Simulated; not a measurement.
# Cl4Na2V, LDA with spin-orbit coupling: a self-consistent calculation at fixed positions

Program: an electronic-structure code (development build), plane waves with its own PAW datasets. The cell is a known structure type with other elements put in, at an estimated volume. It was generated, and needn't be a real material.

## Input

Lengths are in Å, energies in eV and positions fractional. Keys for the starting density, mixing and convergence are left out.

```yaml
crystal:
  lattice:
    - [6.54439813, 0.0, 0.0]
    - [0.0, 6.54439813, 0.0]
    - [0.0, 0.0, 3.8001084]
  atoms:
    - { symbol: Cl, position: [0.23214, 0.23214, 0.0] }
    - { symbol: Cl, position: [0.76786, 0.23214, 0.0] }
    - { symbol: Cl, position: [0.76786, 0.76786, 0.0] }
    - { symbol: Cl, position: [0.23214, 0.76786, 0.0] }
    - { symbol: Na, position: [0.0, 0.5, 0.5] }
    - { symbol: Na, position: [0.5, 0.0, 0.5] }
    - { symbol: V, position: [0.0, 0.0, 0.0], spin: 2, spin_axis: [0.0, 0.0, 1.0] }
kpoints:
  mp_grid: { grid: [3, 3, 5], shift: [0.0, 0.0, 0.0] }
magnetization:
  noncollinear: true
  spin_orbit: true
scf:
  occupations: { method: fermi_dirac }
hamiltonian:
  pseudopotentials: { kind: paw_fr }
  xc: lda
basis:
  ecutwfc: 420
```

## Result

- Free energy: -9978.4445 eV per cell, -1425.4921 eV per atom (its zero depends on the PAW datasets)
- Energy extrapolated to zero smearing: -9978.3569 eV per cell
- Valence electrons: 59
- k-points at the start of the run: 9
- Spin: spinor wavefunctions
- Total spin moment of the cell: about (0.0, 0.0, 2.5) μB

Electrons near each atom are the smooth valence density's integral over a sphere (radii in Å: Cl 1.28, Na 1.40, V 1.40). The spheres may overlap, only waves up to 11 Å⁻¹ are summed, and the values aren't ionic charges. The spin moments are the program's own, under a smooth weight round each atom that overlaps its neighbours', so an atom can show some of a neighbour's spin and they needn't add up to the total.

| Atom | Electrons | Spin moment (x, y, z), μB |
|---|---|---|
| Cl 1 | 6.32 | 0.00, 0.00, 0.07 |
| Cl 2 | 6.32 | 0.00, 0.00, 0.07 |
| Cl 3 | 6.32 | 0.00, 0.00, 0.07 |
| Cl 4 | 6.32 | 0.00, 0.00, 0.07 |
| Na 5 | 8.19 | 0.00, 0.00, 0.01 |
| Na 6 | 8.19 | 0.00, 0.00, 0.01 |
| V 7 | 12.91 | 0.00, 0.00, 1.79 |

Long-wave Fourier components of the smooth valence density, as its integral over the cell times exp(-iG·r), in electrons:

| h k l | d, Å | Re | Im |
|---|---|---|---|
| 0 1 0 | 6.544 | 14.3 | 0.00 |
| 1 0 0 | 6.544 | 14.3 | 0.00 |
| 1 1 0 | 4.628 | -4.44 | 0.00 |
| 1 -1 0 | 4.628 | -4.44 | 0.00 |
| 0 0 1 | 3.800 | 13.6 | 0.00 |
| 0 1 1 | 3.286 | 10.7 | 0.00 |
| 0 1 -1 | 3.286 | 10.7 | 0.00 |
| 1 0 1 | 3.286 | 10.7 | 0.00 |
| 1 0 -1 | 3.286 | 10.7 | 0.00 |
| 0 2 0 | 3.272 | 7.20 | 0.00 |
| 2 0 0 | 3.272 | 7.20 | 0.00 |
| 1 1 1 | 2.937 | 21.5 | 0.00 |
| 1 1 -1 | 2.937 | 21.5 | 0.00 |
| 1 -1 1 | 2.937 | 21.5 | 0.00 |

This state isn't known to be the ground state.
